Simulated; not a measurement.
# YNb6Sn6, a composed functional: a self-consistent calculation at fixed positions

Program: an electronic-structure code (development build), plane waves with its own PAW datasets. The cell is a slab in vacuum. It was generated, and needn't be a real material.

## Input

Lengths are in Å, energies in eV and positions fractional. Keys for the starting density, mixing and convergence are left out.

```yaml
crystal:
  lattice:
    - [5.66304, 0.0, 0.0]
    - [-0.006476, 9.311074, 0.0]
    - [0.0, 0.0, 20.37442642]
  atoms:
    - { symbol: "Y", position: [0.083714, 0.497528, 0.42680643] }
    - { symbol: Nb, position: [0.81682, 0.249255, 0.54578772] }
    - { symbol: Nb, position: [0.321426, 0.239674, 0.53921988] }
    - { symbol: Nb, position: [0.584653, 0.244521, 0.41718966] }
    - { symbol: Nb, position: [0.596366, 0.743389, 0.42116284] }
    - { symbol: Nb, position: [0.322596, 0.746588, 0.54069806] }
    - { symbol: Nb, position: [0.850489, 0.747658, 0.54439349] }
    - { symbol: Sn, position: [0.08338, 0.165639, 0.42159672] }
    - { symbol: Sn, position: [0.08487, 0.82754, 0.41792796] }
    - { symbol: Sn, position: [0.096938, 0.992529, 0.58015685] }
    - { symbol: Sn, position: [0.576908, 0.003731, 0.50652586] }
    - { symbol: Sn, position: [0.109366, 0.489859, 0.58281034] }
    - { symbol: Sn, position: [0.601619, 0.496776, 0.50835161] }
kpoints:
  mp_grid: { grid: [3, 2, 1], shift: [0.0, 0.5, 0.0] }
magnetization:
  spin_polarized: false
scf:
  occupations: { method: fermi_dirac }
  lower_state_search: "off"
hamiltonian:
  pseudopotentials: { kind: paw }
  xc: { exchange: { rpbe: 0.51, rpw86: 0.49 }, correlation: lyp }
efield:
  axis: 3
  dipole_correction: true
  amplitude: -0.227
basis:
  ecutwfc: 420
```

## Result

- Free energy: -67598.4290 eV per cell, -5199.8792 eV per atom (its zero depends on the PAW datasets)
- Energy extrapolated to zero smearing: -67598.1901 eV per cell
- Valence electrons: 173
- k-points at the start of the run: 3
- Spin: not polarised

Electrons near each atom are the smooth valence density's integral over a sphere (radii in Å: Y 1.40, Nb 1.40, Sn 1.40). The spheres may overlap, only waves up to 11 Å⁻¹ are summed, and the values aren't ionic charges.

| Atom | Electrons |
|---|---|
| Y 1 | 8.85 |
| Nb 2 | 11.41 |
| Nb 3 | 11.50 |
| Nb 4 | 11.22 |
| Nb 5 | 11.22 |
| Nb 6 | 11.47 |
| Nb 7 | 11.42 |
| Sn 8 | 12.38 |
| Sn 9 | 12.36 |
| Sn 10 | 12.47 |
| Sn 11 | 12.52 |
| Sn 12 | 12.46 |
| Sn 13 | 12.55 |

Long-wave Fourier components of the smooth valence density, as its integral over the cell times exp(-iG·r), in electrons:

| h k l | d, Å | Re | Im |
|---|---|---|---|
| 0 0 1 | 20.374 | -157 | -2.08 |
| 0 0 2 | 10.187 | 115 | 1.15 |
| 0 1 0 | 9.311 | 3.15 | -0.65 |
| 0 1 1 | 8.469 | -2.50 | -1.40 |
| 0 1 -1 | 8.469 | -2.87 | 2.62 |
| 0 1 2 | 6.873 | 1.13 | 2.68 |
| 0 1 -2 | 6.873 | 1.75 | -3.70 |
| 0 0 3 | 6.792 | -61.2 | 4.17 |
| 1 0 0 | 5.663 | 10.3 | -7.48 |
| 0 1 3 | 5.487 | 0.54 | -2.69 |
| 0 1 -3 | 5.487 | -0.15 | 3.50 |
| 1 0 1 | 5.456 | -2.68 | 9.49 |
| 1 0 -1 | 5.456 | -10.4 | 0.84 |
| 0 0 4 | 5.094 | 11.1 | -13.0 |

This state isn't known to be the ground state.
